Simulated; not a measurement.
# Ge2Hf2O8, PBE: a self-consistent calculation at fixed positions

Program: an electronic-structure code (development build), plane waves with its own PAW datasets. The cell matches entry 1001684 of the Crystallography Open Database, at 1.040 times its volume per atom.

## Input

Lengths are in Å, energies in eV and positions fractional. Keys for the starting density, mixing and convergence are left out.

```yaml
crystal:
  lattice:
    - [0.0, 4.925646, 0.0]
    - [4.925646, 0.0, 0.0]
    - [2.462823, 2.462823, -5.317205]
  atoms:
    - { symbol: Ge, position: [0.0, 0.0, 0.0] }
    - { symbol: Ge, position: [0.75, 0.25, 0.5] }
    - { symbol: Hf, position: [0.5, 0.5, 0.0] }
    - { symbol: Hf, position: [0.25, 0.75, 0.5] }
    - { symbol: O, position: [0.257, 0.3509, 0.8338] }
    - { symbol: O, position: [0.1009, 0.1592, 0.3338] }
    - { symbol: O, position: [0.9092, 0.8153, 0.8338] }
    - { symbol: O, position: [0.5653, 0.507, 0.3338] }
    - { symbol: O, position: [0.493, 0.8991, 0.6662] }
    - { symbol: O, position: [0.6491, 0.0908, 0.1662] }
    - { symbol: O, position: [0.8408, 0.4347, 0.6662] }
    - { symbol: O, position: [0.1847, 0.743, 0.1662] }
kpoints:
  mp_grid: { grid: [4, 4, 4], shift: [0.0, 0.0, 0.5] }
magnetization:
  spin_polarized: false
scf:
  occupations: { method: fermi_dirac }
  lower_state_search: "off"
hamiltonian:
  pseudopotentials: { kind: paw }
  xc: pbe
basis:
  ecutwfc: 420
```

## Result

- Free energy: -44582.8335 eV per cell, -3715.2361 eV per atom (its zero depends on the PAW datasets)
- Energy extrapolated to zero smearing: -44582.8335 eV per cell
- Valence electrons: 128
- k-points at the start of the run: 12
- Spin: not polarised

Electrons near each atom are the smooth valence density's integral over a sphere (radii in Å: Ge 1.40, Hf 1.40, O 0.95). The spheres may overlap, only waves up to 11 Å⁻¹ are summed, and the values aren't ionic charges.

| Atom | Electrons |
|---|---|
| Ge 1 | 14.41 |
| Ge 2 | 14.41 |
| Hf 3 | 24.01 |
| Hf 4 | 24.01 |
| O 5 | 5.79 |
| O 6 | 5.79 |
| O 7 | 5.79 |
| O 8 | 5.79 |
| O 9 | 5.79 |
| O 10 | 5.79 |
| O 11 | 5.79 |
| O 12 | 5.79 |

Long-wave Fourier components of the smooth valence density, as its integral over the cell times exp(-iG·r), in electrons:

| h k l | d, Å | Re | Im |
|---|---|---|---|
| 0 1 0 | 4.470 | -9.52 | 9.52 |
| 0 1 1 | 4.470 | -9.52 | -9.52 |
| 1 0 0 | 4.470 | -9.52 | -9.52 |
| 1 0 1 | 4.470 | -9.52 | 9.52 |
| 1 1 0 | 2.913 | 51.6 | 0.00 |
| 1 1 2 | 2.913 | 51.6 | 0.00 |
| 1 -1 1 | 2.913 | 51.6 | 0.00 |
| 1 -1 -1 | 2.913 | 51.6 | 0.00 |
| 0 1 2 | 2.877 | -2.54 | 2.54 |
| 0 1 -1 | 2.877 | -2.54 | -2.54 |
| 1 0 2 | 2.877 | -2.54 | -2.54 |
| 1 0 -1 | 2.877 | -2.54 | 2.54 |
| 0 0 2 | 2.659 | 33.3 | 0.00 |
| 0 2 1 | 2.463 | 22.8 | 0.00 |

This state isn't known to be the ground state.
